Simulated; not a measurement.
# Ba3Zn2Sb4, a composed functional: a self-consistent calculation at fixed positions

Program: an electronic-structure code (development build), plane waves with its own PAW datasets. The cell is a known structure type with other elements put in, at an estimated volume, with no exact symmetry. It was generated, and needn't be a real material.

## Input

Lengths are in Å, energies in eV and positions fractional. Keys for the starting density, mixing and convergence are left out.

```yaml
crystal:
  lattice:
    - [-0.0038915, 4.66759136, 0.00809871]
    - [8.80927201, -2.34111409, -0.00872615]
    - [2.9611361, -0.01442202, -6.90440132]
  atoms:
    - { symbol: Ba, position: [0.107243, 0.270732, 0.427683] }
    - { symbol: Ba, position: [0.847559, 0.708521, 0.589927] }
    - { symbol: Ba, position: [0.008353, 0.011974, 0.997947] }
    - { symbol: Zn, position: [0.340865, 0.654674, 0.982629] }
    - { symbol: Zn, position: [0.667665, 0.342278, 0.014274] }
    - { symbol: Sb, position: [0.169577, 0.394994, 0.850639] }
    - { symbol: Sb, position: [0.773804, 0.577616, 0.153993] }
    - { symbol: Sb, position: [0.497957, 0.981959, 0.694091] }
    - { symbol: Sb, position: [0.530515, 0.026988, 0.308843] }
kpoints:
  mp_grid: { grid: [4, 3, 3], shift: [0.0, 0.0, 0.0] }
magnetization:
  spin_polarized: false
scf:
  occupations: { method: cold, width: 0.0384 }
  lower_state_search: "off"
hamiltonian:
  pseudopotentials: { kind: paw }
  xc:
    exchange: { pbe: { weight: 1.0, kappa: 0.896, mu: 0.2553 } }
    correlation: pbe
basis:
  ecutwfc: 420
```

## Result

- Free energy: -50707.1234 eV per cell, -5634.1248 eV per atom (its zero depends on the PAW datasets)
- Energy extrapolated to zero smearing: -50707.1234 eV per cell
- Valence electrons: 114
- k-points at the start of the run: 19
- Spin: not polarised

Electrons near each atom are the smooth valence density's integral over a sphere (radii in Å: Ba 1.40, Zn 1.40, Sb 1.40). The spheres may overlap, only waves up to 11 Å⁻¹ are summed, and the values aren't ionic charges.

| Atom | Electrons |
|---|---|
| Ba 1 | 7.40 |
| Ba 2 | 7.36 |
| Ba 3 | 7.45 |
| Zn 4 | 11.26 |
| Zn 5 | 11.36 |
| Sb 6 | 13.31 |
| Sb 7 | 13.29 |
| Sb 8 | 13.25 |
| Sb 9 | 13.25 |

Long-wave Fourier components of the smooth valence density, as its integral over the cell times exp(-iG·r), in electrons:

| h k l | d, Å | Re | Im |
|---|---|---|---|
| 0 1 0 | 8.092 | -3.24 | -3.74 |
| 0 0 1 | 6.903 | 22.3 | 0.93 |
| 0 1 1 | 6.723 | -25.1 | -0.39 |
| 1 -1 0 | 4.485 | -13.2 | 2.95 |
| 1 0 0 | 4.485 | -12.1 | 4.48 |
| 0 1 -1 | 4.455 | -22.6 | -1.65 |
| 0 2 1 | 4.311 | -14.1 | -1.05 |
| 0 2 0 | 4.046 | 18.2 | -1.84 |
| 1 -1 -1 | 3.971 | 18.3 | 0.80 |
| 1 0 1 | 3.957 | 17.4 | 1.54 |
| 0 1 2 | 3.754 | 1.32 | 0.62 |
| 1 0 -1 | 3.591 | -15.2 | -3.09 |
| 1 -1 1 | 3.581 | -12.7 | -1.14 |
| 1 -2 -1 | 3.539 | 17.9 | -0.94 |

This state isn't known to be the ground state.
